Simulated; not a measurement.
# Ir2GaB2Ce, PBE: a self-consistent calculation at fixed positions

Program: an electronic-structure code (development build), plane waves with its own PAW datasets. The cell is a known structure type with other elements put in, then strained and with its atoms displaced. It was generated, and needn't be a real material.

## Input

Lengths are in Å, energies in eV and positions fractional. Keys for the starting density, mixing and convergence are left out.

```yaml
crystal:
  lattice:
    - [-0.081596, 4.115905, -0.013841]
    - [4.087382, -0.081596, 0.048308]
    - [1.937899, 2.035777, -5.359779]
  atoms:
    - { symbol: Ir, position: [0.745191, 0.253335, 0.498637] }
    - { symbol: Ir, position: [0.256354, 0.755042, 0.49887] }
    - { symbol: Ga, position: [0.986144, 0.003261, 0.995038] }
    - { symbol: B, position: [0.142767, 0.161456, 0.699252] }
    - { symbol: B, position: [0.86659, 0.851286, 0.291651] }
    - { symbol: Ce, position: [0.51358, 0.501196, 0.988979] }
kpoints:
  mp_grid: { grid: [5, 5, 4], shift: [0.5, 0.0, 0.0] }
magnetization:
  spin_polarized: false
scf:
  occupations: { method: fermi_dirac }
  lower_state_search: "off"
hamiltonian:
  pseudopotentials: { kind: paw }
  xc: pbe
basis:
  ecutwfc: 420
```

## Result

- Free energy: -34537.9634 eV per cell, -5756.3272 eV per atom (its zero depends on the PAW datasets)
- Energy extrapolated to zero smearing: -34537.8526 eV per cell
- Valence electrons: 65
- k-points at the start of the run: 51
- Spin: not polarised

Electrons near each atom are the smooth valence density's integral over a sphere (radii in Å: Ir 1.40, Ga 1.40, B 1.15, Ce 1.40). The spheres may overlap, only waves up to 11 Å⁻¹ are summed, and the values aren't ionic charges.

| Atom | Electrons |
|---|---|
| Ir 1 | 15.93 |
| Ir 2 | 15.93 |
| Ga 3 | 13.63 |
| B 4 | 3.44 |
| B 5 | 3.38 |
| Ce 6 | 9.33 |

Long-wave Fourier components of the smooth valence density, as its integral over the cell times exp(-iG·r), in electrons:

| h k l | d, Å | Re | Im |
|---|---|---|---|
| 0 0 1 | 5.376 | -9.85 | 0.70 |
| 1 0 1 | 3.850 | 6.71 | 1.33 |
| 0 1 0 | 3.848 | 6.09 | -0.26 |
| 1 0 0 | 3.834 | 5.45 | 1.38 |
| 0 1 1 | 3.788 | 6.14 | -0.31 |
| 1 -1 0 | 2.957 | -3.44 | 0.23 |
| 1 1 1 | 2.842 | -3.30 | 1.09 |
| 0 1 -1 | 2.726 | 2.50 | 0.01 |
| 1 0 2 | 2.710 | 1.86 | 1.01 |
| 1 0 -1 | 2.694 | 3.42 | 1.17 |
| 0 0 2 | 2.688 | 27.6 | 1.18 |
| 0 1 2 | 2.663 | 2.99 | -0.16 |
| 1 -1 1 | 2.615 | 28.0 | 1.60 |
| 1 -1 -1 | 2.568 | 27.9 | 0.39 |

This state isn't known to be the ground state.
